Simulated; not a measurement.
# H8Ru2Mg4, a composed functional: a self-consistent calculation at fixed positions

Program: an electronic-structure code (development build), plane waves with its own PAW datasets. The cell matches entry 1539834 of the Crystallography Open Database, at 0.984 times its volume per atom.

## Input

Lengths are in Å, energies in eV and positions fractional. Keys for the starting density, mixing and convergence are left out.

```yaml
crystal:
  lattice:
    - [3.46678, 4.162524, 0.0]
    - [3.46678, -4.162524, 0.0]
    - [0.0, 0.0, -4.774221]
  atoms:
    - { symbol: H, position: [0.277, 0.723, 0.515] }
    - { symbol: H, position: [0.723, 0.277, 0.015] }
    - { symbol: H, position: [0.723, 0.277, 0.485] }
    - { symbol: H, position: [0.277, 0.723, 0.985] }
    - { symbol: Ru, position: [0.135, 0.865, 0.75] }
    - { symbol: Ru, position: [0.865, 0.135, 0.25] }
    - { symbol: H, position: [0.8779, 0.6541, 0.75] }
    - { symbol: H, position: [0.1221, 0.3459, 0.25] }
    - { symbol: H, position: [0.6541, 0.8779, 0.25] }
    - { symbol: H, position: [0.3459, 0.1221, 0.75] }
    - { symbol: Mg, position: [0.649, 0.931, 0.75] }
    - { symbol: Mg, position: [0.351, 0.069, 0.25] }
    - { symbol: Mg, position: [0.931, 0.649, 0.25] }
    - { symbol: Mg, position: [0.069, 0.351, 0.75] }
kpoints:
  mp_grid: { grid: [4, 4, 4], shift: [0.5, 0.5, 0.5] }
magnetization:
  spin_polarized: false
scf:
  occupations: { method: fermi_dirac }
  lower_state_search: "off"
hamiltonian:
  pseudopotentials: { kind: paw }
  xc: { exchange: { b88: 0.76, rpbe: 0.24 }, correlation: pbe }
basis:
  ecutwfc: 420
```

## Result

- Free energy: -19622.5712 eV per cell, -1401.6122 eV per atom (its zero depends on the PAW datasets)
- Energy extrapolated to zero smearing: -19622.5711 eV per cell
- Valence electrons: 80
- k-points at the start of the run: 12
- Spin: not polarised

Electrons near each atom are the smooth valence density's integral over a sphere (radii in Å: H 0.66, Ru 1.40, Mg 1.40). The spheres may overlap, only waves up to 11 Å⁻¹ are summed, and the values aren't ionic charges.

| Atom | Electrons |
|---|---|
| H 1 | 0.72 |
| H 2 | 0.72 |
| H 3 | 0.72 |
| H 4 | 0.72 |
| Ru 5 | 15.80 |
| Ru 6 | 15.80 |
| H 7 | 0.74 |
| H 8 | 0.74 |
| H 9 | 0.74 |
| H 10 | 0.74 |
| Mg 11 | 9.11 |
| Mg 12 | 9.11 |
| Mg 13 | 9.11 |
| Mg 14 | 9.11 |

Long-wave Fourier components of the smooth valence density, as the integral over the cell of the density times exp(-iG·r), in electrons:

| h k l | d, Å | Re | Im |
|---|---|---|---|
| 0 1 0 | 5.328 | 23.3 | 0.00 |
| 1 0 0 | 5.328 | 23.3 | 0.00 |
| 1 -1 0 | 4.162 | -12.2 | 0.00 |
| 0 1 1 | 3.555 | -11.3 | 0.00 |
| 0 1 -1 | 3.555 | 11.3 | 0.00 |
| 1 0 1 | 3.555 | 11.3 | 0.00 |
| 1 0 -1 | 3.555 | -11.3 | 0.00 |
| 1 1 0 | 3.467 | -4.48 | 0.00 |
| 1 -1 1 | 3.138 | -5.65 | 0.00 |
| 1 -1 -1 | 3.138 | 5.65 | 0.00 |
| 0 2 0 | 2.664 | -0.23 | 0.00 |
| 2 0 0 | 2.664 | -0.23 | 0.00 |
| 1 -2 0 | 2.576 | -18.4 | 0.00 |
| 2 -1 0 | 2.576 | -18.4 | 0.00 |

This state isn't known to be the ground state.
